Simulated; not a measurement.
# Mn8Er4, a composed functional: a self-consistent calculation at fixed positions

Program: an electronic-structure code (development build), plane waves with its own PAW datasets. The cell matches entry 1528197 of the Crystallography Open Database, at 1.005 times its volume per atom.

## Input

Lengths are in Å, energies in eV and positions fractional. Keys for the starting density, mixing and convergence are left out.

```yaml
crystal:
  lattice:
    - [2.644915, 4.581128, 0.0]
    - [-2.644915, 4.581128, 0.0]
    - [0.0, 0.0, 8.635416]
  atoms:
    - { symbol: Mn, position: [0.0, 0.0, 0.0] }
    - { symbol: Mn, position: [0.0, 0.0, 0.5] }
    - { symbol: Mn, position: [0.833, 0.833, 0.25] }
    - { symbol: Mn, position: [0.167, 0.666, 0.75] }
    - { symbol: Mn, position: [0.334, 0.833, 0.25] }
    - { symbol: Mn, position: [0.167, 0.167, 0.75] }
    - { symbol: Mn, position: [0.833, 0.334, 0.25] }
    - { symbol: Mn, position: [0.666, 0.167, 0.75] }
    - { symbol: Er, position: [0.3333, 0.3334, 0.063] }
    - { symbol: Er, position: [0.6666, 0.6667, 0.563] }
    - { symbol: Er, position: [0.3333, 0.3334, 0.437] }
    - { symbol: Er, position: [0.6667, 0.6667, 0.937] }
kpoints:
  mp_grid: { grid: [4, 4, 2], shift: [0.0, 0.0, 0.0] }
magnetization:
  spin_polarized: false
scf:
  occupations: { method: fermi_dirac }
  lower_state_search: "off"
hamiltonian:
  pseudopotentials: { kind: paw }
  xc:
    exchange: { pbe: { weight: 1.0, kappa: 0.874, mu: 0.2727 } }
    correlation: lda
basis:
  ecutwfc: 420
```

## Result

- Free energy: -80489.0185 eV per cell, -6707.4182 eV per atom (its zero depends on the PAW datasets)
- Energy extrapolated to zero smearing: -80487.7825 eV per cell
- Valence electrons: 208
- k-points at the start of the run: 14
- Spin: not polarised

Electrons near each atom are the smooth valence density's integral over a sphere (radii in Å: Mn 1.40, Er 1.40). The spheres may overlap, only waves up to 11 Å⁻¹ are summed, and the values aren't ionic charges.

| Atom | Electrons |
|---|---|
| Mn 1 | 14.52 |
| Mn 2 | 14.52 |
| Mn 3 | 14.53 |
| Mn 4 | 14.53 |
| Mn 5 | 14.53 |
| Mn 6 | 14.53 |
| Mn 7 | 14.53 |
| Mn 8 | 14.53 |
| Er 9 | 20.16 |
| Er 10 | 20.16 |
| Er 11 | 20.16 |
| Er 12 | 20.16 |

Long-wave Fourier components of the smooth valence density, as its integral over the cell times exp(-iG·r), in electrons:

| h k l | d, Å | Re | Im |
|---|---|---|---|
| 1 1 0 | 4.581 | 1.96 | 0.01 |
| 1 0 0 | 4.581 | 1.96 | -0.01 |
| 0 1 0 | 4.581 | 1.95 | 0.01 |
| 0 0 2 | 4.318 | -0.41 | 0.00 |
| 1 1 1 | 4.047 | 1.68 | 0.00 |
| 1 1 -1 | 4.047 | -1.69 | 0.01 |
| 1 0 1 | 4.047 | -1.68 | 0.00 |
| 1 0 -1 | 4.047 | 1.69 | 0.01 |
| 0 1 1 | 4.047 | -1.68 | 0.01 |
| 0 1 -1 | 4.047 | 1.68 | -0.01 |
| 1 1 2 | 3.142 | -10.1 | 0.00 |
| 1 1 -2 | 3.142 | -10.1 | 0.01 |
| 1 0 2 | 3.142 | -10.1 | 0.00 |
| 1 0 -2 | 3.142 | -10.1 | -0.01 |

This state isn't known to be the ground state.
